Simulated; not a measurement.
# CoFe, PBEsol: a self-consistent calculation at fixed positions

Program: an electronic-structure code (development build), plane waves with its own PAW datasets. The cell is a known structure type with other elements put in, at an estimated volume. It was generated, and needn't be a real material.

## Input

Lengths are in Å, energies in eV and positions fractional. Keys for the starting density, mixing and convergence are left out.

```yaml
crystal:
  lattice:
    - [2.57589274, 0.0, 0.0]
    - [0.0, 2.57589274, 0.0]
    - [0.0, 0.0, 3.64286245]
  atoms:
    - { symbol: Co, position: [0.0, 0.0, 0.0], spin: 1.86, spin_axis: [-0.92276, 0.38319, -0.04106] }
    - { symbol: Fe, position: [0.5, 0.5, 0.5], spin: 2.47, spin_axis: [-0.29785, -0.87597, 0.37943] }
kpoints:
  mp_grid: { grid: [7, 7, 5], shift: [0.5, 0.5, 0.0] }
magnetization:
  noncollinear: true
  spin_orbit: false
scf:
  occupations: { method: cold, width: 0.1036 }
hamiltonian:
  pseudopotentials: { kind: paw }
  xc: pbesol
basis:
  ecutwfc: 420
```

## Result

The moments were held by a constraint that the input above leaves out: spin_locking {"lock_directions": true}.

- Free energy: -9541.3142 eV per cell, -4770.6571 eV per atom (its zero depends on the PAW datasets)
- Energy extrapolated to zero smearing: -9541.3136 eV per cell
- Valence electrons: 33
- k-points at the start of the run: 30
- Spin: spinor wavefunctions
- Total spin moment of the cell: about (-1.9, -1.7, 0.9) μB

Electrons near each atom are the smooth valence density's integral over a sphere (radii in Å: Co 1.39, Fe 1.40). The spheres may overlap, only waves up to 11 Å⁻¹ are summed, and the values aren't ionic charges. The spin moments are the program's own, under a smooth weight round each atom that overlaps its neighbours', so an atom can show some of a neighbour's spin and they needn't add up to the total.

| Atom | Electrons | Spin moment (x, y, z), μB |
|---|---|---|
| Co 1 | 16.79 | -1.20, 0.47, -0.04 |
| Fe 2 | 15.84 | -0.73, -2.12, 0.92 |

Long-wave Fourier components of the smooth valence density, as its integral over the cell times exp(-iG·r), in electrons:

| h k l | d, Å | Re | Im |
|---|---|---|---|
| 0 0 1 | 3.643 | 1.14 | 0.00 |
| 0 1 0 | 2.576 | 1.19 | 0.00 |
| 1 0 0 | 2.576 | 1.19 | 0.00 |
| 0 1 1 | 2.103 | 18.7 | 0.00 |
| 0 1 -1 | 2.103 | 18.7 | 0.00 |
| 1 0 1 | 2.103 | 18.7 | 0.00 |
| 1 0 -1 | 2.103 | 18.7 | 0.00 |
| 0 0 2 | 1.821 | 16.3 | 0.00 |
| 1 1 0 | 1.821 | 16.3 | 0.00 |
| 1 -1 0 | 1.821 | 16.3 | 0.00 |
| 1 1 1 | 1.629 | 1.15 | 0.00 |
| 1 1 -1 | 1.629 | 1.15 | 0.00 |
| 1 -1 1 | 1.629 | 1.15 | 0.00 |
| 1 -1 -1 | 1.629 | 1.15 | 0.00 |
